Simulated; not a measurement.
# Rh2As2, PBEsol +U: a self-consistent calculation at fixed positions

Program: an electronic-structure code (development build), plane waves with its own PAW datasets. The cell is a known structure type with other elements put in, at an estimated volume. It was generated, and needn't be a real material.

## Input

Lengths are in Å, energies in eV and positions fractional. Keys for the starting density, mixing and convergence are left out.

```yaml
crystal:
  lattice:
    - [5.27604231, 2.63802115, 2.63802115]
    - [2.63802115, 5.27604231, 2.63802115]
    - [2.63802115, 2.63802115, 5.27604231]
  atoms:
    - { symbol: Rh, position: [0.0, 0.0, 0.0], spin: 4.0 }
    - { symbol: Rh, position: [0.5, 0.5, 0.5], spin: 4.0 }
    - { symbol: As, position: [0.25, 0.25, 0.25] }
    - { symbol: As, position: [0.75, 0.75, 0.75] }
kpoints:
  mp_grid: { grid: [6, 6, 6], shift: [0.0, 0.0, 0.0] }
magnetization:
  spin_polarized: true
scf:
  occupations: { method: fermi_dirac, width: 0.0493 }
hamiltonian:
  pseudopotentials: { kind: paw }
  xc: pbesol
  hubbard:
    projectors: all-electron-ortho-atomic
    sites: [{ species: Rh, l: d, u_eff: 3.2 }]
basis:
  ecutwfc: 420
```

## Result

- Free energy: -22299.3309 eV per cell, -5574.8327 eV per atom (its zero depends on the PAW datasets)
- Energy extrapolated to zero smearing: -22299.3181 eV per cell
- Valence electrons: 64
- k-points at the start of the run: 32
- Spin: collinear, with every site's spin moment under 0.01 μB

Electrons near each atom are the smooth valence density's integral over a sphere (radii in Å: Rh 1.40, As 1.40). The spheres may overlap, only waves up to 11 Å⁻¹ are summed, and the values aren't ionic charges.

| Atom | Electrons |
|---|---|
| Rh 1 | 16.21 |
| Rh 2 | 16.21 |
| As 3 | 13.98 |
| As 4 | 13.98 |

Long-wave Fourier components of the smooth valence density, as the integral over the cell of the density times exp(-iG·r), in electrons:

| h k l | d, Å | Re | Im |
|---|---|---|---|
| 1 0 1 | 3.046 | 1.62 | 0.00 |
| 1 1 0 | 3.046 | 1.62 | 0.00 |
| 0 1 1 | 3.046 | 1.62 | 0.00 |
| 2 2 2 | 3.046 | 1.62 | 0.00 |
| 1 1 2 | 2.638 | 37.2 | 0.00 |
| 1 2 1 | 2.638 | 37.2 | 0.00 |
| 2 1 1 | 2.638 | 37.2 | 0.00 |
| 0 1 -1 | 1.865 | 25.2 | 0.00 |
| 1 0 -1 | 1.865 | 25.2 | 0.00 |
| 1 -1 0 | 1.865 | 25.2 | 0.00 |
| 3 2 3 | 1.865 | 25.3 | 0.00 |
| 3 3 2 | 1.865 | 25.3 | 0.00 |
| 2 3 3 | 1.865 | 25.3 | 0.00 |
| 0 0 2 | 1.591 | -2.34 | 0.00 |

This state isn't known to be the ground state.
